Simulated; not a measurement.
# Ni2MnSb, LDA: a self-consistent calculation at fixed positions

Program: an electronic-structure code (development build), plane waves with its own PAW datasets. The cell is strained, with displaced atoms. It was generated, and needn't be a real material.

## Input

Lengths are in Å, energies in eV and positions fractional. Keys for the starting density, mixing and convergence are left out.

```yaml
crystal:
  lattice:
    - [0.00811, 2.981265, 3.031713]
    - [3.081, -0.029934, 3.069757]
    - [3.048056, 2.986365, 0.003011]
  atoms:
    - { symbol: Ni, position: [0.248382, 0.2267, 0.261266] }
    - { symbol: Ni, position: [0.767688, 0.762644, 0.74103] }
    - { symbol: Mn, position: [0.464697, 0.50047, 0.539228] }
    - { symbol: Sb, position: [0.005478, 0.002658, 0.997623] }
kpoints:
  mp_grid: { grid: [5, 5, 5], shift: [0.0, 0.0, 0.0] }
magnetization:
  spin_polarized: false
scf:
  occupations: { method: gaussian, width: 0.0587 }
  lower_state_search: "off"
hamiltonian:
  pseudopotentials: { kind: paw }
  xc: lda
basis:
  ecutwfc: 420
```

## Result

- Free energy: -21722.4880 eV per cell, -5430.6220 eV per atom (its zero depends on the PAW datasets)
- Energy extrapolated to zero smearing: -21722.4772 eV per cell
- Valence electrons: 66
- k-points at the start of the run: 63
- Spin: not polarised

Electrons near each atom are the smooth valence density's integral over a sphere (radii in Å: Ni 1.38, Mn 1.40, Sb 1.40). The spheres may overlap, only waves up to 11 Å⁻¹ are summed, and the values aren't ionic charges.

| Atom | Electrons |
|---|---|
| Ni 1 | 17.81 |
| Ni 2 | 17.82 |
| Mn 3 | 14.52 |
| Sb 4 | 13.36 |

Long-wave Fourier components of the smooth valence density, as the integral over the cell of the density times exp(-iG·r), in electrons:

| h k l | d, Å | Re | Im |
|---|---|---|---|
| 0 1 0 | 3.544 | 1.90 | -0.03 |
| 1 1 1 | 3.498 | -4.63 | 0.03 |
| 0 0 1 | 3.494 | -2.93 | 2.94 |
| 1 0 0 | 3.486 | 0.62 | -2.94 |
| 0 1 1 | 3.060 | -8.29 | -3.38 |
| 1 1 0 | 3.049 | -7.86 | 2.32 |
| 1 0 1 | 2.999 | -7.97 | 1.15 |
| 1 2 1 | 2.174 | 36.4 | -0.38 |
| 1 -1 0 | 2.151 | 36.3 | -0.19 |
| 0 1 -1 | 2.150 | 36.0 | 2.63 |
| 1 0 -1 | 2.146 | 35.4 | 2.35 |
| 1 1 2 | 2.133 | 36.0 | -2.98 |
| 2 1 1 | 2.126 | 35.6 | -0.53 |
| 0 2 1 | 1.854 | -4.53 | 1.45 |

This state isn't known to be the ground state. Spin polarisation was switched off, and a magnetic state may lie much lower.
